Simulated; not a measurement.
# C2H4Cl, PBEsol: a self-consistent calculation at fixed positions

Program: an electronic-structure code (development build), plane waves with its own PAW datasets. The system is an isolated atom, molecule or cluster in a periodic box.

## Input

Lengths are in Å, energies in eV and positions fractional. Keys for the starting density, mixing and convergence are left out.

```yaml
crystal:
  lattice:
    - [11.113994, 0.0, 0.0]
    - [0.0, 11.572118, 0.0]
    - [0.0, 0.0, 11.391156]
  atoms:
    - { symbol: C, position: [0.472938467, 0.52574863, 0.599726007], spin: 1.0 }
    - { symbol: C, position: [0.534492295, 0.476716265, 0.491299356] }
    - { symbol: H, position: [0.450460593, 0.614732664, 0.587630913] }
    - { symbol: H, position: [0.392154779, 0.477404319, 0.624542553] }
    - { symbol: H, position: [0.607845221, 0.524686379, 0.467286997] }
    - { symbol: Cl, position: [0.427397473, 0.477950015, 0.375457447] }
    - { symbol: H, position: [0.552798736, 0.385267336, 0.51265935] }
kpoints:
  mp_grid: { grid: [1, 1, 1], shift: [0.0, 0.0, 0.0] }
magnetization:
  spin_polarized: true
scf:
  occupations: { method: gaussian, width: 0.084 }
hamiltonian:
  pseudopotentials: { kind: paw }
  xc: pbesol
basis:
  ecutwfc: 420
```

## Result

- Free energy: -1615.6316 eV per cell, -230.8045 eV per atom (its zero depends on the PAW datasets)
- Energy extrapolated to zero smearing: -1615.6316 eV per cell
- Valence electrons: 19
- k-points at the start of the run: 1
- Spin: collinear
- Total spin moment of the cell: about 1.0 μB

Electrons near each atom are the smooth valence density's integral over a sphere (radii in Å: C 1.06, H 0.66, Cl 1.28). The spheres may overlap, only waves up to 11 Å⁻¹ are summed, and the values aren't ionic charges. The spin moments are the program's own, from other spheres that don't overlap.

| Atom | Electrons | Spin moment, μB |
|---|---|---|
| C 1 | 4.25 | 0.16 |
| C 2 | 4.57 | 0.00 |
| H 3 | 0.89 | 0.00 |
| H 4 | 0.86 | 0.00 |
| H 5 | 0.96 | 0.00 |
| Cl 6 | 6.33 | 0.06 |
| H 7 | 0.85 | 0.00 |

Long-wave Fourier components of the smooth valence density, as its integral over the cell times exp(-iG·r), in electrons:

| h k l | d, Å | Re | Im |
|---|---|---|---|
| 0 1 0 | 11.572 | -17.6 | -0.85 |
| 0 0 1 | 11.391 | -15.0 | -1.66 |
| 1 0 0 | 11.114 | -16.8 | -2.80 |
| 0 1 1 | 8.118 | 12.7 | 2.36 |
| 0 1 -1 | 8.118 | 15.1 | -0.92 |
| 1 1 0 | 8.016 | 15.6 | 3.33 |
| 1 -1 0 | 8.016 | 15.6 | 1.93 |
| 1 0 1 | 7.955 | 12.4 | 2.77 |
| 1 0 -1 | 7.955 | 14.3 | 0.33 |
| 1 1 1 | 6.556 | -10.5 | -2.92 |
| 1 1 -1 | 6.556 | -14.5 | -1.23 |
| 1 -1 1 | 6.556 | -12.4 | -2.45 |
| 1 -1 -1 | 6.556 | -12.1 | 0.75 |
| 0 2 0 | 5.786 | 14.1 | 1.44 |

This state isn't known to be the ground state.
